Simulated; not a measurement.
# BiO4ISm, PBE: a self-consistent calculation at fixed positions

Program: an electronic-structure code (development build), plane waves with its own PAW datasets. The cell is a crystal's, with a point defect. It was generated, and needn't be a real material.

## Input

Lengths are in Å, energies in eV and positions fractional. Keys for the starting density, mixing and convergence are left out.

```yaml
crystal:
  lattice:
    - [3.964457, 0.002977, 0.00083]
    - [0.002977, 3.972548, -0.001898]
    - [0.002023, -0.004624, 9.666999]
  atoms:
    - { symbol: Bi, position: [0.447664, 0.466656, 0.721678] }
    - { symbol: O, position: [0.541038, 0.971926, 0.866765] }
    - { symbol: O, position: [0.018814, 0.501922, 0.858203] }
    - { symbol: O, position: [0.470206, 0.012951, 0.159016] }
    - { symbol: O, position: [0.969131, 0.565635, 0.157819] }
    - { symbol: I, position: [0.986619, 0.007466, 0.50377] }
    - { symbol: Sm, position: [0.983825, 0.995535, 0.993327] }
kpoints:
  mp_grid: { grid: [5, 5, 2], shift: [0.5, 0.5, 0.0] }
magnetization:
  spin_polarized: false
scf:
  occupations: { method: fermi_dirac }
  lower_state_search: "off"
hamiltonian:
  pseudopotentials: { kind: paw }
  xc: pbe
basis:
  ecutwfc: 420
```

## Result

- Free energy: -30417.1323 eV per cell, -4345.3046 eV per atom (its zero depends on the PAW datasets)
- Energy extrapolated to zero smearing: -30416.8027 eV per cell
- Valence electrons: 72
- k-points at the start of the run: 26
- Spin: not polarised

Electrons near each atom are the smooth valence density's integral over a sphere (radii in Å: Bi 1.40, O 0.95, I 1.40, Sm 1.40). The spheres may overlap, only waves up to 11 Å⁻¹ are summed, and the values aren't ionic charges.

| Atom | Electrons |
|---|---|
| Bi 1 | 12.57 |
| O 2 | 5.61 |
| O 3 | 5.63 |
| O 4 | 5.25 |
| O 5 | 5.27 |
| I 6 | 15.00 |
| Sm 7 | 13.67 |

Long-wave Fourier components of the smooth valence density, as its integral over the cell times exp(-iG·r), in electrons:

| h k l | d, Å | Re | Im |
|---|---|---|---|
| 0 0 1 | 9.667 | 10.3 | 13.6 |
| 0 0 2 | 4.833 | 8.92 | -2.66 |
| 0 1 0 | 3.973 | 13.7 | 0.26 |
| 1 0 0 | 3.965 | 13.7 | -0.32 |
| 0 1 -1 | 3.676 | -2.13 | 11.5 |
| 0 1 1 | 3.673 | 2.93 | -6.10 |
| 1 0 1 | 3.668 | 2.28 | -6.54 |
| 1 0 -1 | 3.667 | -2.47 | 8.69 |
| 0 0 3 | 3.222 | -14.2 | -1.64 |
| 0 1 -2 | 3.071 | 26.9 | -1.99 |
| 0 1 2 | 3.068 | 26.5 | 3.33 |
| 1 0 2 | 3.066 | 24.1 | 6.99 |
| 1 0 -2 | 3.065 | 27.1 | 1.20 |
| 1 1 0 | 2.808 | 6.95 | 6.51 |

This state isn't known to be the ground state.
